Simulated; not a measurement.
# Ga4O6, BLYP: a self-consistent calculation at fixed positions

Program: an electronic-structure code (development build), plane waves with its own PAW datasets. The cell is strained, with displaced atoms. It was generated, and needn't be a real material.

## Input

Lengths are in Å, energies in eV and positions fractional. Keys for the starting density, mixing and convergence are left out.

```yaml
crystal:
  lattice:
    - [2.494659, 4.329641, -0.019401]
    - [-2.551493, 4.362454, 0.021128]
    - [-2.568971, 1.465982, 4.507207]
  atoms:
    - { symbol: Ga, position: [0.352591, 0.25559, 0.084599] }
    - { symbol: Ga, position: [0.08489, 0.719144, 0.442059] }
    - { symbol: Ga, position: [0.616615, 0.731327, 0.948295] }
    - { symbol: Ga, position: [0.893603, 0.40435, 0.49358] }
    - { symbol: O, position: [0.600497, 0.165984, 0.70382] }
    - { symbol: O, position: [0.276008, 0.795221, 0.75246] }
    - { symbol: O, position: [0.005631, 0.468839, 0.745295] }
    - { symbol: O, position: [0.427057, 0.817087, 0.216603] }
    - { symbol: O, position: [0.767057, 0.266859, 0.22008] }
    - { symbol: O, position: [0.085825, 0.485265, 0.304045] }
kpoints:
  mp_grid: { grid: [5, 5, 4], shift: [0.0, 0.0, 0.5] }
magnetization:
  spin_polarized: false
scf:
  occupations: { method: fermi_dirac, width: 0.0109 }
  lower_state_search: "off"
hamiltonian:
  pseudopotentials: { kind: paw }
  xc: blyp
basis:
  ecutwfc: 420
```

## Result

- Free energy: -18579.3980 eV per cell, -1857.9398 eV per atom (its zero depends on the PAW datasets)
- Energy extrapolated to zero smearing: -18579.3980 eV per cell
- Valence electrons: 88
- k-points at the start of the run: 50
- Spin: not polarised

Electrons near each atom are the smooth valence density's integral over a sphere (radii in Å: Ga 1.40, O 0.95). The spheres may overlap, only waves up to 11 Å⁻¹ are summed, and the values aren't ionic charges.

| Atom | Electrons |
|---|---|
| Ga 1 | 12.61 |
| Ga 2 | 13.85 |
| Ga 3 | 13.73 |
| Ga 4 | 15.14 |
| O 5 | 5.64 |
| O 6 | 5.74 |
| O 7 | 6.01 |
| O 8 | 5.85 |
| O 9 | 5.80 |
| O 10 | 6.27 |

Long-wave Fourier components of the smooth valence density, as its integral over the cell times exp(-iG·r), in electrons:

| h k l | d, Å | Re | Im |
|---|---|---|---|
| 0 0 1 | 4.486 | -2.58 | -5.63 |
| 0 1 1 | 4.190 | 4.74 | 2.01 |
| 1 1 0 | 4.135 | -12.8 | -3.97 |
| 1 0 0 | 4.113 | 3.56 | -2.19 |
| 1 0 -1 | 3.670 | -23.9 | 1.12 |
| 0 1 0 | 3.652 | -15.9 | 2.64 |
| 1 1 1 | 3.651 | -6.66 | -4.58 |
| 0 1 2 | 2.689 | -25.3 | -1.56 |
| 1 1 -1 | 2.660 | -10.8 | -4.53 |
| 1 0 1 | 2.641 | -29.0 | -3.47 |
| 1 2 1 | 2.527 | 12.1 | -1.83 |
| 1 -1 -1 | 2.523 | 26.2 | 7.97 |
| 2 1 0 | 2.498 | 13.3 | 5.35 |
| 1 0 -2 | 2.302 | 6.89 | -5.64 |

This state isn't known to be the ground state.
